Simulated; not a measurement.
# Pd4Nb4Co5Nd, a composed functional: a self-consistent calculation at fixed positions

Program: an electronic-structure code (development build), plane waves with its own PAW datasets. The cell is a stack of two films. It was generated, and needn't be a real material.

## Input

Lengths are in Å, energies in eV and positions fractional. Keys for the starting density, mixing and convergence are left out.

```yaml
crystal:
  lattice:
    - [3.354636, -0.004773, -0.060588]
    - [0.006857, -4.804229, -0.091082]
    - [-0.237251, 0.248281, 13.481293]
  atoms:
    - { symbol: Pd, position: [0.427182, 0.597482, 0.073467] }
    - { symbol: Pd, position: [0.425021, 0.952665, 0.216109] }
    - { symbol: Pd, position: [0.42946, 0.304007, 0.355896] }
    - { symbol: Pd, position: [0.432614, 0.660161, 0.495291] }
    - { symbol: Nb, position: [0.945312, 0.101092, 0.070604] }
    - { symbol: Nb, position: [0.932172, 0.459196, 0.214726] }
    - { symbol: Nb, position: [0.929773, 0.814619, 0.355404] }
    - { symbol: Nb, position: [0.920985, 0.168451, 0.497221] }
    - { symbol: Co, position: [0.706376, 0.526892, 0.638921] }
    - { symbol: Co, position: [0.707925, 0.028433, 0.766362] }
    - { symbol: Co, position: [0.203413, 0.776931, 0.701519] }
    - { symbol: Co, position: [0.199812, 0.271109, 0.704935] }
    - { symbol: Co, position: [0.19795, 0.029665, 0.89496] }
    - { symbol: Nd, position: [0.715895, 0.521928, 0.893482] }
kpoints:
  mp_grid: { grid: [5, 4, 2], shift: [0.0, 0.5, 0.0] }
magnetization:
  spin_polarized: false
scf:
  occupations: { method: fermi_dirac, width: 0.0946 }
  lower_state_search: standard
hamiltonian:
  pseudopotentials: { kind: paw }
  xc: { exchange: r2scan, correlation: pbesol }
basis:
  ecutwfc: 500
```

## Result

- Free energy: -79284.1836 eV per cell, -5663.1560 eV per atom (its zero depends on the PAW datasets)
- Valence electrons: 223
- Spin: not polarised

Electrons near each atom are the smooth valence density's integral over a sphere (radii in Å: Pd 1.40, Nb 1.40, Co 1.39, Nd 1.40). The spheres may overlap, only waves up to 11 Å⁻¹ are summed, and the values aren't ionic charges.

| Atom | Electrons |
|---|---|
| Pd 1 | 17.63 |
| Pd 2 | 17.81 |
| Pd 3 | 17.83 |
| Pd 4 | 17.68 |
| Nb 5 | 11.36 |
| Nb 6 | 11.63 |
| Nb 7 | 11.68 |
| Nb 8 | 11.35 |
| Co 9 | 17.21 |
| Co 10 | 17.19 |
| Co 11 | 17.13 |
| Co 12 | 17.09 |
| Co 13 | 16.71 |
| Nd 14 | 11.65 |

Long-wave Fourier components of the smooth valence density, as its integral over the cell times exp(-iG·r), in electrons:

| h k l | d, Å | Re | Im |
|---|---|---|---|
| 0 0 1 | 13.468 | -10.1 | 12.9 |
| 0 0 2 | 6.734 | -25.3 | -8.39 |
| 0 1 0 | 4.802 | 1.44 | 2.09 |
| 0 1 -1 | 4.577 | 14.4 | -6.57 |
| 0 0 3 | 4.489 | 9.45 | -19.3 |
| 0 1 1 | 4.470 | 16.8 | 3.71 |
| 0 1 -2 | 3.980 | -32.2 | -14.6 |
| 0 1 2 | 3.842 | -7.49 | 28.9 |
| 0 0 4 | 3.367 | 1.94 | 22.1 |
| 1 0 0 | 3.353 | -14.4 | -14.5 |
| 0 1 -3 | 3.342 | -15.2 | -0.76 |
| 1 0 -1 | 3.281 | 5.65 | -17.1 |
| 1 0 1 | 3.227 | 4.18 | 8.78 |
| 0 1 3 | 3.220 | -20.9 | -9.98 |

This state isn't known to be the ground state.
